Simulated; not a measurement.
# Br4Zn7PtN4, PBE: a self-consistent calculation at fixed positions

Program: an electronic-structure code (development build), plane waves with its own PAW datasets. The cell is a crystal's, with a point defect. It was generated, and needn't be a real material.

## Input

Lengths are in Å, energies in eV and positions fractional. Keys for the starting density, mixing and convergence are left out.

```yaml
crystal:
  lattice:
    - [6.431013, 0.019823, 0.020273]
    - [0.024373, 7.656967, 0.184592]
    - [0.019856, 0.147046, 6.246655]
  atoms:
    - { symbol: Br, position: [0.422163, 0.38579, 0.363348] }
    - { symbol: Br, position: [0.576909, 0.617468, 0.873346] }
    - { symbol: Br, position: [0.08712, 0.879994, 0.882245] }
    - { symbol: Br, position: [0.92002, 0.120457, 0.383048] }
    - { symbol: Zn, position: [0.622716, 0.676329, 0.332088] }
    - { symbol: Zn, position: [0.366816, 0.325675, 0.843503] }
    - { symbol: Zn, position: [0.873548, 0.18129, 0.846167] }
    - { symbol: Pt, position: [0.136279, 0.82066, 0.336381] }
    - { symbol: Zn, position: [0.494639, 0.96501, 0.642023] }
    - { symbol: Zn, position: [0.511306, 0.028291, 0.153436] }
    - { symbol: Zn, position: [0.018341, 0.466327, 0.154325] }
    - { symbol: Zn, position: [0.973162, 0.510794, 0.653776] }
    - { symbol: "N", position: [0.441426, 0.876443, 0.369978] }
    - { symbol: "N", position: [0.565866, 0.128292, 0.863714] }
    - { symbol: "N", position: [0.06829, 0.369488, 0.880463] }
    - { symbol: "N", position: [0.926076, 0.621904, 0.363587] }
kpoints:
  mp_grid: { grid: [3, 3, 3], shift: [0.5, 0.5, 0.5] }
magnetization:
  spin_polarized: false
scf:
  occupations: { method: fermi_dirac }
  lower_state_search: "off"
hamiltonian:
  pseudopotentials: { kind: paw }
  xc: pbe
basis:
  ecutwfc: 420
```

## Result

- Free energy: -48427.1772 eV per cell, -3026.6986 eV per atom (its zero depends on the PAW datasets)
- Energy extrapolated to zero smearing: -48427.0771 eV per cell
- Valence electrons: 150
- k-points at the start of the run: 14
- Spin: not polarised

Electrons near each atom are the smooth valence density's integral over a sphere (radii in Å: Br 1.40, Zn 1.40, Pt 1.40, N 1.02). The spheres may overlap, only waves up to 11 Å⁻¹ are summed, and the values aren't ionic charges.

| Atom | Electrons |
|---|---|
| Br 1 | 6.07 |
| Br 2 | 6.07 |
| Br 3 | 6.02 |
| Br 4 | 6.03 |
| Zn 5 | 11.44 |
| Zn 6 | 11.44 |
| Zn 7 | 11.41 |
| Pt 8 | 16.96 |
| Zn 9 | 11.49 |
| Zn 10 | 11.71 |
| Zn 11 | 11.58 |
| Zn 12 | 11.57 |
| N 13 | 5.02 |
| N 14 | 4.82 |
| N 15 | 4.95 |
| N 16 | 4.87 |

Long-wave Fourier components of the smooth valence density, as its integral over the cell times exp(-iG·r), in electrons:

| h k l | d, Å | Re | Im |
|---|---|---|---|
| 0 1 0 | 7.650 | 1.30 | 3.51 |
| 1 0 0 | 6.431 | 2.39 | -3.73 |
| 0 0 1 | 6.241 | -1.51 | -5.94 |
| 0 1 1 | 4.953 | 26.6 | -26.4 |
| 1 1 0 | 4.937 | -21.2 | -2.22 |
| 1 -1 0 | 4.908 | -28.1 | -1.31 |
| 0 1 -1 | 4.727 | -30.2 | -22.6 |
| 1 0 1 | 4.492 | -4.29 | -1.24 |
| 1 0 -1 | 4.465 | 3.90 | 1.54 |
| 1 1 1 | 3.941 | -6.29 | 4.79 |
| 1 -1 -1 | 3.908 | 12.1 | 6.71 |
| 0 2 0 | 3.825 | 10.9 | 6.38 |
| 1 -1 1 | 3.810 | -7.77 | 9.85 |
| 1 1 -1 | 3.807 | 3.67 | 10.6 |

This state isn't known to be the ground state.
